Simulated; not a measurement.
# Lu4Ru4Si8, r2SCAN: a self-consistent calculation at fixed positions

Program: an electronic-structure code (development build), plane waves with its own PAW datasets. The cell is a known structure type with other elements put in, at an estimated volume. It was generated, and needn't be a real material.

## Input

Lengths are in Å, energies in eV and positions fractional. Keys for the starting density, mixing and convergence are left out.

```yaml
crystal:
  lattice:
    - [6.430677, 0.0, 0.0]
    - [0.0, 5.788606, 0.0]
    - [0.0, 0.0, 6.956511]
  atoms:
    - { symbol: Lu, position: [0.0105, 0.25, 0.1648] }
    - { symbol: Lu, position: [0.4895, 0.75, 0.6648] }
    - { symbol: Lu, position: [0.5105, 0.25, 0.3352] }
    - { symbol: Lu, position: [0.9895, 0.75, 0.8352] }
    - { symbol: Ru, position: [0.1816, 0.25, 0.6824] }
    - { symbol: Ru, position: [0.3184, 0.75, 0.1824] }
    - { symbol: Ru, position: [0.6816, 0.25, 0.8176] }
    - { symbol: Ru, position: [0.8184, 0.75, 0.3176] }
    - { symbol: Si, position: [0.358, 0.084, 0.964] }
    - { symbol: Si, position: [0.142, 0.916, 0.464] }
    - { symbol: Si, position: [0.858, 0.416, 0.536] }
    - { symbol: Si, position: [0.642, 0.584, 0.036] }
    - { symbol: Si, position: [0.642, 0.916, 0.036] }
    - { symbol: Si, position: [0.858, 0.084, 0.536] }
    - { symbol: Si, position: [0.142, 0.584, 0.464] }
    - { symbol: Si, position: [0.358, 0.416, 0.964] }
kpoints:
  mp_grid: { grid: [3, 3, 3], shift: [0.0, 0.0, 0.0] }
magnetization:
  spin_polarized: false
scf:
  occupations: { method: fermi_dirac, width: 0.1167 }
  lower_state_search: "off"
hamiltonian:
  pseudopotentials: { kind: paw }
  xc: r2scan
basis:
  ecutwfc: 500
```

## Result

- Free energy: -87653.1533 eV per cell, -5478.3221 eV per atom (its zero depends on the PAW datasets)
- Energy extrapolated to zero smearing: -87652.9625 eV per cell
- Valence electrons: 196
- k-points at the start of the run: 8
- Spin: not polarised

Electrons near each atom are the smooth valence density's integral over a sphere (radii in Å: Lu 1.40, Ru 1.40, Si 1.40). The spheres may overlap, only waves up to 11 Å⁻¹ are summed, and the values aren't ionic charges.

| Atom | Electrons |
|---|---|
| Lu 1 | 22.92 |
| Lu 2 | 22.92 |
| Lu 3 | 22.92 |
| Lu 4 | 22.92 |
| Ru 5 | 15.39 |
| Ru 6 | 15.39 |
| Ru 7 | 15.39 |
| Ru 8 | 15.39 |
| Si 9 | 4.45 |
| Si 10 | 4.45 |
| Si 11 | 4.45 |
| Si 12 | 4.45 |
| Si 13 | 4.45 |
| Si 14 | 4.45 |
| Si 15 | 4.45 |
| Si 16 | 4.45 |

Long-wave Fourier components of the smooth valence density, as its integral over the cell times exp(-iG·r), in electrons:

| h k l | d, Å | Re | Im |
|---|---|---|---|
| 1 0 1 | 4.722 | 21.9 | 0.00 |
| 1 0 -1 | 4.722 | 21.9 | 0.00 |
| 0 1 1 | 4.450 | -22.5 | 0.00 |
| 0 1 -1 | 4.450 | 22.5 | 0.00 |
| 1 1 1 | 3.659 | 9.02 | 0.00 |
| 1 1 -1 | 3.659 | 9.02 | 0.00 |
| 1 -1 1 | 3.659 | -9.02 | 0.00 |
| 1 -1 -1 | 3.659 | -9.02 | 0.00 |
| 0 0 2 | 3.478 | -53.0 | 0.00 |
| 2 0 0 | 3.215 | 41.6 | 0.00 |
| 1 0 2 | 3.059 | -28.0 | 0.00 |
| 1 0 -2 | 3.059 | 28.0 | 0.00 |
| 2 0 1 | 2.919 | 16.8 | 0.00 |
| 2 0 -1 | 2.919 | -16.8 | 0.00 |

This state isn't known to be the ground state.
